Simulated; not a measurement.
# Pd4Sn4Ca4, RPBE: a self-consistent calculation at fixed positions

Program: an electronic-structure code (development build), plane waves with its own PAW datasets. The cell is a known structure type with other elements put in, at an estimated volume. It was generated, and needn't be a real material.

## Input

Lengths are in Å, energies in eV and positions fractional. Keys for the starting density, mixing and convergence are left out.

```yaml
crystal:
  lattice:
    - [7.21792785, 0.0, 0.0]
    - [0.0, 4.33472227, 0.0]
    - [0.0, 0.0, 8.28475368]
  atoms:
    - { symbol: Pd, position: [0.2702, 0.25, 0.3759] }
    - { symbol: Pd, position: [0.2298, 0.75, 0.8759] }
    - { symbol: Pd, position: [0.7702, 0.25, 0.1241] }
    - { symbol: Pd, position: [0.7298, 0.75, 0.6241] }
    - { symbol: Sn, position: [0.1484, 0.25, 0.065] }
    - { symbol: Sn, position: [0.3516, 0.75, 0.565] }
    - { symbol: Sn, position: [0.6484, 0.25, 0.435] }
    - { symbol: Sn, position: [0.8516, 0.75, 0.935] }
    - { symbol: Ca, position: [0.0291, 0.25, 0.6787] }
    - { symbol: Ca, position: [0.4709, 0.75, 0.1787] }
    - { symbol: Ca, position: [0.5291, 0.25, 0.8213] }
    - { symbol: Ca, position: [0.9709, 0.75, 0.3213] }
kpoints:
  mp_grid: { grid: [3, 4, 2], shift: [0.5, 0.0, 0.5] }
magnetization:
  spin_polarized: false
scf:
  occupations: { method: fermi_dirac }
  lower_state_search: "off"
hamiltonian:
  pseudopotentials: { kind: paw }
  xc: rpbe
basis:
  ecutwfc: 420
```

## Result

- Free energy: -59346.6251 eV per cell, -4945.5521 eV per atom (its zero depends on the PAW datasets)
- Energy extrapolated to zero smearing: -59346.5137 eV per cell
- Valence electrons: 168
- k-points at the start of the run: 6
- Spin: not polarised

Electrons near each atom are the smooth valence density's integral over a sphere (radii in Å: Pd 1.40, Sn 1.40, Ca 1.40). The spheres may overlap, only waves up to 11 Å⁻¹ are summed, and the values aren't ionic charges.

| Atom | Electrons |
|---|---|
| Pd 1 | 17.40 |
| Pd 2 | 17.40 |
| Pd 3 | 17.40 |
| Pd 4 | 17.40 |
| Sn 5 | 12.38 |
| Sn 6 | 12.38 |
| Sn 7 | 12.38 |
| Sn 8 | 12.38 |
| Ca 9 | 8.50 |
| Ca 10 | 8.50 |
| Ca 11 | 8.50 |
| Ca 12 | 8.50 |

Long-wave Fourier components of the smooth valence density, as its integral over the cell times exp(-iG·r), in electrons:

| h k l | d, Å | Re | Im |
|---|---|---|---|
| 1 0 1 | 5.442 | 17.3 | 0.00 |
| 1 0 -1 | 5.442 | 17.3 | 0.00 |
| 0 0 2 | 4.142 | 10.9 | 0.00 |
| 0 1 1 | 3.841 | -30.0 | 0.00 |
| 0 1 -1 | 3.841 | 30.0 | 0.00 |
| 2 0 0 | 3.609 | -38.4 | 0.00 |
| 1 0 2 | 3.593 | 26.9 | 0.00 |
| 1 0 -2 | 3.593 | -26.9 | 0.00 |
| 1 1 1 | 3.391 | 11.3 | 0.00 |
| 1 1 -1 | 3.391 | 11.3 | 0.00 |
| 1 -1 1 | 3.391 | -11.3 | 0.00 |
| 1 -1 -1 | 3.391 | -11.3 | 0.00 |
| 2 0 1 | 3.309 | 3.22 | 0.00 |
| 2 0 -1 | 3.309 | -3.22 | 0.00 |

This state isn't known to be the ground state.
